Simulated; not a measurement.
# PF3, r2SCAN: a self-consistent calculation at fixed positions

Program: an electronic-structure code (development build), plane waves with its own PAW datasets. The system is an isolated atom, molecule or cluster in a periodic box.

## Input

Lengths are in Å, energies in eV and positions fractional. Keys for the starting density, mixing and convergence are left out.

```yaml
crystal:
  lattice:
    - [10.487743, 0.0, 0.0]
    - [0.0, 10.749769, 0.0]
    - [0.0, 0.0, 11.07411]
  atoms:
    - { symbol: P, position: [0.574759746, 0.447000381, 0.543625528] }
    - { symbol: F, position: [0.423663031, 0.413336201, 0.575804286] }
    - { symbol: F, position: [0.576336969, 0.586663799, 0.59876965] }
    - { symbol: F, position: [0.55501306, 0.482783959, 0.40123035] }
kpoints:
  mp_grid: { grid: [1, 1, 1], shift: [0.0, 0.0, 0.0] }
magnetization:
  spin_polarized: true
scf:
  occupations: { method: fermi_dirac }
hamiltonian:
  pseudopotentials: { kind: paw }
  xc: r2scan
total_charge: 1
basis:
  ecutwfc: 500
```

## Result

- Free energy: -3179.3678 eV per cell, -794.8420 eV per atom (its zero depends on the PAW datasets)
- Energy extrapolated to zero smearing: -3179.3678 eV per cell
- Valence electrons: 25
- k-points at the start of the run: 1
- Spin: collinear
- Total spin moment of the cell: about 1.0 μB

Electrons near each atom are the smooth valence density's integral over a sphere (radii in Å: P 1.39, F 0.96). The spheres may overlap, only waves up to 11 Å⁻¹ are summed, and the values aren't ionic charges. The spin moments are the program's own, from other spheres that don't overlap.

| Atom | Electrons | Spin moment, μB |
|---|---|---|
| P 1 | 6.53 | 0.13 |
| F 2 | 6.66 | 0.15 |
| F 3 | 6.70 | 0.13 |
| F 4 | 6.69 | 0.14 |

Long-wave Fourier components of the smooth valence density, as its integral over the cell times exp(-iG·r), in electrons:

| h k l | d, Å | Re | Im |
|---|---|---|---|
| 0 0 1 | 11.074 | -20.8 | 4.13 |
| 0 1 0 | 10.750 | -22.0 | -1.91 |
| 1 0 0 | 10.488 | -21.9 | 3.92 |
| 0 1 1 | 7.713 | 17.8 | -1.07 |
| 0 1 -1 | 7.713 | 18.9 | 4.86 |
| 1 0 1 | 7.615 | 18.8 | -6.40 |
| 1 0 -1 | 7.615 | 17.7 | 0.28 |
| 1 1 0 | 7.507 | 16.8 | -2.02 |
| 1 -1 0 | 7.507 | 21.9 | -5.34 |
| 1 1 1 | 6.214 | -14.1 | 1.91 |
| 1 1 -1 | 6.214 | -13.9 | 0.56 |
| 1 -1 1 | 6.214 | -19.3 | 8.53 |
| 1 -1 -1 | 6.214 | -17.0 | 0.52 |
| 0 0 2 | 5.537 | 10.5 | -6.78 |

This state isn't known to be the ground state.
